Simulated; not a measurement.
# Ca2Ge2Hg2Se8, r2SCAN: a self-consistent calculation at fixed positions

Program: an electronic-structure code (development build), plane waves with its own PAW datasets. The cell is a known structure type with other elements put in, at an estimated volume. It was generated, and needn't be a real material.

## Input

Lengths are in Å, energies in eV and positions fractional. Keys for the starting density, mixing and convergence are left out.

```yaml
crystal:
  lattice:
    - [-10.760359, 0.0, 0.0]
    - [0.0, -5.334557, 3.295227]
    - [0.0, 5.334557, 3.295227]
  atoms:
    - { symbol: Ca, position: [0.0, 0.2532, 0.2532] }
    - { symbol: Ca, position: [0.5, 0.2532, 0.2532] }
    - { symbol: Ge, position: [0.75, 0.5194, 0.9558] }
    - { symbol: Ge, position: [0.25, 0.9558, 0.5194] }
    - { symbol: Hg, position: [0.75, 0.86097, 0.52687] }
    - { symbol: Hg, position: [0.25, 0.52687, 0.86097] }
    - { symbol: Se, position: [0.92374, 0.72152, 0.18248] }
    - { symbol: Se, position: [0.07626, 0.18248, 0.72152] }
    - { symbol: Se, position: [0.57626, 0.72152, 0.18248] }
    - { symbol: Se, position: [0.42374, 0.18248, 0.72152] }
    - { symbol: Se, position: [0.75, 0.1446, 0.9624] }
    - { symbol: Se, position: [0.25, 0.9624, 0.1446] }
    - { symbol: Se, position: [0.75, 0.4286, 0.5574] }
    - { symbol: Se, position: [0.25, 0.5574, 0.4286] }
kpoints:
  mp_grid: { grid: [2, 3, 3], shift: [0.0, 0.0, 0.0] }
magnetization:
  spin_polarized: false
scf:
  occupations: { method: fermi_dirac }
  lower_state_search: "off"
hamiltonian:
  pseudopotentials: { kind: paw }
  xc: r2scan
basis:
  ecutwfc: 500
```

## Result

- Free energy: -83741.5204 eV per cell, -5981.5372 eV per atom (its zero depends on the PAW datasets)
- Energy extrapolated to zero smearing: -83741.5204 eV per cell
- Valence electrons: 216
- k-points at the start of the run: 8
- Spin: not polarised

Electrons near each atom are the smooth valence density's integral over a sphere (radii in Å: Ca 1.40, Ge 1.40, Hg 1.40, Se 1.40). The spheres may overlap, only waves up to 11 Å⁻¹ are summed, and the values aren't ionic charges.

| Atom | Electrons |
|---|---|
| Ca 1 | 8.27 |
| Ca 2 | 8.27 |
| Ge 3 | 13.20 |
| Ge 4 | 13.20 |
| Hg 5 | 18.62 |
| Hg 6 | 18.62 |
| Se 7 | 15.06 |
| Se 8 | 15.06 |
| Se 9 | 15.06 |
| Se 10 | 15.06 |
| Se 11 | 15.15 |
| Se 12 | 15.15 |
| Se 13 | 15.09 |
| Se 14 | 15.09 |

Long-wave Fourier components of the smooth valence density, as its integral over the cell times exp(-iG·r), in electrons:

| h k l | d, Å | Re | Im |
|---|---|---|---|
| 0 0 1 | 5.607 | -3.53 | -1.93 |
| 0 1 0 | 5.607 | -3.53 | -1.93 |
| 2 0 0 | 5.380 | -66.3 | 0.00 |
| 0 1 -1 | 5.335 | -47.1 | 0.00 |
| 1 0 1 | 4.972 | 7.26 | 7.96 |
| 1 0 -1 | 4.972 | -7.26 | 7.96 |
| 1 1 0 | 4.972 | -7.26 | -7.96 |
| 1 -1 0 | 4.972 | 7.26 | -7.96 |
| 1 1 -1 | 4.779 | 18.0 | 0.00 |
| 1 -1 1 | 4.779 | -18.0 | 0.00 |
| 2 0 1 | 3.882 | 11.8 | -22.4 |
| 2 0 -1 | 3.882 | 11.8 | 22.4 |
| 2 1 0 | 3.882 | 11.8 | -22.4 |
| 2 -1 0 | 3.882 | 11.8 | 22.4 |

This state isn't known to be the ground state.
